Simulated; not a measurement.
# Y3Ga3Mg2, PBEsol with spin-orbit coupling: a self-consistent calculation at fixed positions

Program: an electronic-structure code (development build), plane waves with its own PAW datasets. The cell is a crystal's, with a point defect. It was generated, and needn't be a real material.

## Input

Lengths are in Å, energies in eV and positions fractional. Keys for the starting density, mixing and convergence are left out.

```yaml
crystal:
  lattice:
    - [3.802719, 6.435635, -0.245861]
    - [-3.572513, 6.302726, -0.233426]
    - [-0.007563, -0.168282, 4.661291]
  atoms:
    - { symbol: "Y", position: [0.558104, 0.42788, 0.505104] }
    - { symbol: "Y", position: [0.449973, 0.993079, 0.547881] }
    - { symbol: "Y", position: [0.004328, 0.558472, 0.518773] }
    - { symbol: Ga, position: [0.332081, 0.339607, 0.01103] }
    - { symbol: Ga, position: [0.657346, 0.702371, 0.993992] }
    - { symbol: Ga, position: [0.009439, 0.992795, 0.496706] }
    - { symbol: Mg, position: [0.722835, 0.033576, 0.912169] }
    - { symbol: Mg, position: [0.005899, 0.228878, 0.028248] }
kpoints:
  mp_grid: { grid: [3, 3, 4], shift: [0.0, 0.0, 0.0] }
magnetization:
  noncollinear: true
  spin_orbit: true
scf:
  occupations: { method: gaussian, width: 0.1087 }
hamiltonian:
  pseudopotentials: { kind: paw_fr }
  xc: pbesol
basis:
  ecutwfc: 420
```

## Result

- Free energy: -26442.6399 eV per cell, -3305.3300 eV per atom (its zero depends on the PAW datasets)
- Energy extrapolated to zero smearing: -26442.6187 eV per cell
- Valence electrons: 92
- k-points at the start of the run: 19
- Spin: spinor wavefunctions, with every site's spin moment under 0.01 μB

Electrons near each atom are the smooth valence density's integral over a sphere (radii in Å: Y 1.40, Ga 1.40, Mg 1.40). The spheres may overlap, only waves up to 11 Å⁻¹ are summed, and the values aren't ionic charges.

| Atom | Electrons |
|---|---|
| Y 1 | 8.75 |
| Y 2 | 8.86 |
| Y 3 | 8.76 |
| Ga 4 | 12.00 |
| Ga 5 | 11.97 |
| Ga 6 | 11.83 |
| Mg 7 | 9.07 |
| Mg 8 | 8.87 |

Long-wave Fourier components of the smooth valence density, as its integral over the cell times exp(-iG·r), in electrons:

| h k l | d, Å | Re | Im |
|---|---|---|---|
| 1 0 0 | 6.478 | -1.09 | 7.64 |
| 1 1 0 | 6.353 | -7.86 | 2.29 |
| 0 1 0 | 6.279 | 4.58 | -9.24 |
| 0 0 1 | 4.652 | 3.85 | 5.81 |
| 1 1 -1 | 3.892 | -11.0 | 1.86 |
| 1 0 -1 | 3.850 | -4.18 | 9.77 |
| 0 1 -1 | 3.802 | -3.70 | -13.0 |
| 2 1 0 | 3.731 | 16.2 | -2.48 |
| 1 0 1 | 3.711 | -13.2 | 2.72 |
| 1 -1 0 | 3.686 | 20.3 | 8.50 |
| 0 1 1 | 3.676 | -7.13 | -2.97 |
| 1 1 1 | 3.628 | -19.0 | -3.00 |
| 1 2 0 | 3.617 | 17.1 | -8.44 |
| 2 0 0 | 3.239 | 15.4 | -5.50 |

This state isn't known to be the ground state.
